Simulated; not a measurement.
# Ge2O6Li4, r2SCAN: a self-consistent calculation at fixed positions

Program: an electronic-structure code (development build), plane waves with its own PAW datasets. The cell is disordered. It was generated, and needn't be a real material. It carries a charge of -1 e.

## Input

Lengths are in Å, energies in eV and positions fractional. Keys for the starting density, mixing and convergence are left out.

```yaml
crystal:
  lattice:
    - [4.515158, 0.323055, 0.131971]
    - [-0.562617, 5.190376, -0.732958]
    - [-0.584978, -0.376425, 6.11648]
  atoms:
    - { symbol: Ge, position: [0.569142, 0.98058, 0.394402] }
    - { symbol: Ge, position: [0.120914, 0.324549, 0.019483] }
    - { symbol: O, position: [0.731746, 0.612098, 0.527211] }
    - { symbol: O, position: [0.529205, 0.947238, 0.763262] }
    - { symbol: Li, position: [0.010843, 0.967067, 0.687001] }
    - { symbol: Li, position: [0.647435, 0.526653, 0.157596] }
    - { symbol: Li, position: [0.199669, 0.57394, 0.420222] }
    - { symbol: Li, position: [0.496653, 0.361889, 0.723689] }
    - { symbol: O, position: [0.139039, 0.128413, 0.306585] }
    - { symbol: O, position: [0.470456, 0.052915, 0.057391] }
    - { symbol: O, position: [0.782263, 0.827319, 0.96191] }
    - { symbol: O, position: [0.313732, 0.735479, 0.905246] }
kpoints:
  mp_grid: { grid: [4, 4, 3], shift: [0.0, 0.0, 0.0] }
magnetization:
  spin_polarized: false
scf:
  occupations: { method: fermi_dirac }
  lower_state_search: "off"
hamiltonian:
  pseudopotentials: { kind: paw }
  xc: r2scan
total_charge: -1
basis:
  ecutwfc: 500
```

## Result

- Free energy: -12815.8059 eV per cell, -1067.9838 eV per atom (its zero depends on the PAW datasets)
- Energy extrapolated to zero smearing: -12815.7153 eV per cell
- Valence electrons: 77
- k-points at the start of the run: 26
- Spin: not polarised

Electrons near each atom are the smooth valence density's integral over a sphere (radii in Å: Ge 1.40, O 0.95, Li 1.40). The spheres may overlap, only waves up to 11 Å⁻¹ are summed, and the values aren't ionic charges.

| Atom | Electrons |
|---|---|
| Ge 1 | 12.70 |
| Ge 2 | 12.81 |
| O 3 | 5.52 |
| O 4 | 5.47 |
| Li 5 | 2.94 |
| Li 6 | 2.93 |
| Li 7 | 2.75 |
| Li 8 | 2.81 |
| O 9 | 5.52 |
| O 10 | 5.48 |
| O 11 | 5.39 |
| O 12 | 5.42 |

Long-wave Fourier components of the smooth valence density, as the integral over the cell of the density times exp(-iG·r), in electrons:

| h k l | d, Å | Re | Im |
|---|---|---|---|
| 0 0 1 | 6.027 | 8.60 | -3.95 |
| 0 1 0 | 5.170 | 14.6 | 0.76 |
| 1 0 0 | 4.511 | -11.0 | -1.93 |
| 0 1 -1 | 4.359 | 4.46 | -2.80 |
| 1 0 -1 | 3.757 | 9.51 | -10.4 |
| 0 1 1 | 3.598 | -12.3 | -9.28 |
| 1 -1 0 | 3.495 | -1.87 | 13.3 |
| 1 0 1 | 3.482 | 5.77 | -12.8 |
| 1 1 0 | 3.311 | -26.2 | -5.41 |
| 1 1 -1 | 3.152 | -0.54 | -8.42 |
| 1 -1 1 | 3.117 | 4.03 | 7.81 |
| 0 0 2 | 3.014 | 14.2 | 10.3 |
| 1 -1 -1 | 2.938 | 0.88 | 7.94 |
| 0 1 -2 | 2.852 | 0.37 | -9.90 |

This state isn't known to be the ground state.
